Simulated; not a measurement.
# K2SiF6, PBEsol: a self-consistent calculation at fixed positions

Program: an electronic-structure code (development build), plane waves with its own PAW datasets. The cell matches entry 9011291 of the Crystallography Open Database, at 0.990 times its volume per atom.

## Input

Lengths are in Å, energies in eV and positions fractional. Keys for the starting density, mixing and convergence are left out.

```yaml
crystal:
  lattice:
    - [0.0, 4.05739, 4.05739]
    - [4.05739, 0.0, 4.05739]
    - [4.05739, 4.05739, 0.0]
  atoms:
    - { symbol: K, position: [0.25, 0.25, 0.25] }
    - { symbol: K, position: [0.75, 0.75, 0.75] }
    - { symbol: Si, position: [0.0, 0.0, 0.0] }
    - { symbol: F, position: [0.7934, 0.2066, 0.2066] }
    - { symbol: F, position: [0.2066, 0.7934, 0.2066] }
    - { symbol: F, position: [0.2066, 0.7934, 0.7934] }
    - { symbol: F, position: [0.7934, 0.2066, 0.7934] }
    - { symbol: F, position: [0.2066, 0.2066, 0.7934] }
    - { symbol: F, position: [0.7934, 0.7934, 0.2066] }
kpoints:
  mp_grid: { grid: [4, 4, 4], shift: [0.0, 0.0, 0.0] }
magnetization:
  spin_polarized: false
scf:
  occupations: { method: fermi_dirac }
  lower_state_search: "off"
hamiltonian:
  pseudopotentials: { kind: paw }
  xc: pbesol
basis:
  ecutwfc: 420
```

## Result

- Free energy: -8468.0860 eV per cell, -940.8984 eV per atom (its zero depends on the PAW datasets)
- Energy extrapolated to zero smearing: -8468.0860 eV per cell
- Valence electrons: 64
- k-points at the start of the run: 8
- Spin: not polarised

Electrons near each atom are the smooth valence density's integral over a sphere (radii in Å: K 1.40, Si 1.40, F 0.96). The spheres may overlap, only waves up to 11 Å⁻¹ are summed, and the values aren't ionic charges.

| Atom | Electrons |
|---|---|
| K 1 | 7.82 |
| K 2 | 7.82 |
| Si 3 | 8.51 |
| F 4 | 6.80 |
| F 5 | 6.80 |
| F 6 | 6.80 |
| F 7 | 6.80 |
| F 8 | 6.80 |
| F 9 | 6.80 |

Long-wave Fourier components of the smooth valence density, as its integral over the cell times exp(-iG·r), in electrons:

| h k l | d, Å | Re | Im |
|---|---|---|---|
| 0 0 1 | 4.685 | 12.4 | 0.00 |
| 0 1 0 | 4.685 | 12.4 | 0.00 |
| 1 0 0 | 4.685 | 12.4 | 0.00 |
| 1 1 1 | 4.685 | 12.4 | 0.00 |
| 0 1 1 | 4.057 | 3.31 | 0.00 |
| 1 0 1 | 4.057 | 3.31 | 0.00 |
| 1 1 0 | 4.057 | 3.31 | 0.00 |
| 1 2 1 | 2.869 | 2.84 | 0.00 |
| 2 1 1 | 2.869 | 2.84 | 0.00 |
| 0 1 -1 | 2.869 | 2.84 | 0.00 |
| 1 0 -1 | 2.869 | 2.84 | 0.00 |
| 1 1 2 | 2.869 | 2.84 | 0.00 |
| 1 -1 0 | 2.869 | 2.84 | 0.00 |
| 0 1 2 | 2.447 | -1.45 | 0.00 |

This state isn't known to be the ground state.
